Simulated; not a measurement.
# S8Cd2Al4, a composed functional: a self-consistent calculation at fixed positions

Program: an electronic-structure code (development build), plane waves with its own PAW datasets. The cell is a slab in vacuum. It was generated, and needn't be a real material.

## Input

Lengths are in Å, energies in eV and positions fractional. Keys for the starting density, mixing and convergence are left out.

```yaml
crystal:
  lattice:
    - [5.608976, 0.0, 0.0]
    - [2.837537, 5.958722, 0.0]
    - [0.0, 0.0, 25.75363614]
  atoms:
    - { symbol: S, position: [0.361642, 0.791387, 0.33005048] }
    - { symbol: S, position: [0.121287, 0.249137, 0.51614395] }
    - { symbol: S, position: [0.020336, 0.434078, 0.37884498] }
    - { symbol: S, position: [0.787192, 0.906771, 0.56593636] }
    - { symbol: S, position: [0.736355, 0.04879, 0.42543404] }
    - { symbol: S, position: [0.477196, 0.506405, 0.62267999] }
    - { symbol: S, position: [0.428723, 0.66574, 0.4744108] }
    - { symbol: S, position: [0.179616, 0.134784, 0.66994952] }
    - { symbol: Cd, position: [0.44143, 0.129246, 0.347476] }
    - { symbol: Cd, position: [0.212005, 0.579163, 0.54712789] }
    - { symbol: Al, position: [0.117375, 0.749428, 0.40047936] }
    - { symbol: Al, position: [0.894369, 0.194452, 0.59282232] }
    - { symbol: Al, position: [0.825087, 0.344015, 0.45049352] }
    - { symbol: Al, position: [0.597743, 0.816938, 0.64208767] }
kpoints:
  mp_grid: { grid: [4, 3, 1], shift: [0.5, 0.5, 0.0] }
magnetization:
  spin_polarized: false
scf:
  occupations: { method: fermi_dirac, width: 0.0199 }
  lower_state_search: "off"
hamiltonian:
  pseudopotentials: { kind: paw }
  xc: { exchange: pbe, correlation: lyp }
efield:
  axis: 3
  dipole_correction: true
basis:
  ecutwfc: 420
```

## Result

- Free energy: -25891.3465 eV per cell, -1849.3819 eV per atom (its zero depends on the PAW datasets)
- Energy extrapolated to zero smearing: -25891.3440 eV per cell
- Valence electrons: 100
- k-points at the start of the run: 6
- Spin: not polarised

Electrons near each atom are the smooth valence density's integral over a sphere (radii in Å: S 1.32, Cd 1.40, Al 1.40). The spheres may overlap, only waves up to 11 Å⁻¹ are summed, and the values aren't ionic charges.

| Atom | Electrons |
|---|---|
| S 1 | 5.23 |
| S 2 | 5.37 |
| S 3 | 5.37 |
| S 4 | 5.35 |
| S 5 | 5.43 |
| S 6 | 5.33 |
| S 7 | 5.37 |
| S 8 | 5.16 |
| Cd 9 | 18.69 |
| Cd 10 | 18.91 |
| Al 11 | 2.10 |
| Al 12 | 1.99 |
| Al 13 | 2.26 |
| Al 14 | 1.76 |

Long-wave Fourier components of the smooth valence density, as its integral over the cell times exp(-iG·r), in electrons:

| h k l | d, Å | Re | Im |
|---|---|---|---|
| 0 0 1 | 25.754 | -76.6 | -9.81 |
| 0 0 2 | 12.877 | 25.7 | 7.58 |
| 0 0 3 | 8.585 | 13.5 | 7.59 |
| 0 0 4 | 6.438 | -18.7 | -24.7 |
| 0 1 0 | 5.959 | -1.63 | -4.27 |
| 0 1 1 | 5.805 | -0.09 | -11.9 |
| 0 1 -1 | 5.805 | 14.0 | 11.8 |
| 0 1 2 | 5.408 | -5.36 | 25.8 |
| 0 1 -2 | 5.408 | -28.4 | -7.57 |
| 0 0 5 | 5.151 | 0.46 | 30.8 |
| 1 1 0 | 5.086 | -7.94 | 15.8 |
| 1 0 0 | 5.064 | -11.1 | -25.8 |
| 1 1 1 | 4.989 | 3.93 | -2.84 |
| 1 1 -1 | 4.989 | 0.62 | -28.8 |

This state isn't known to be the ground state.
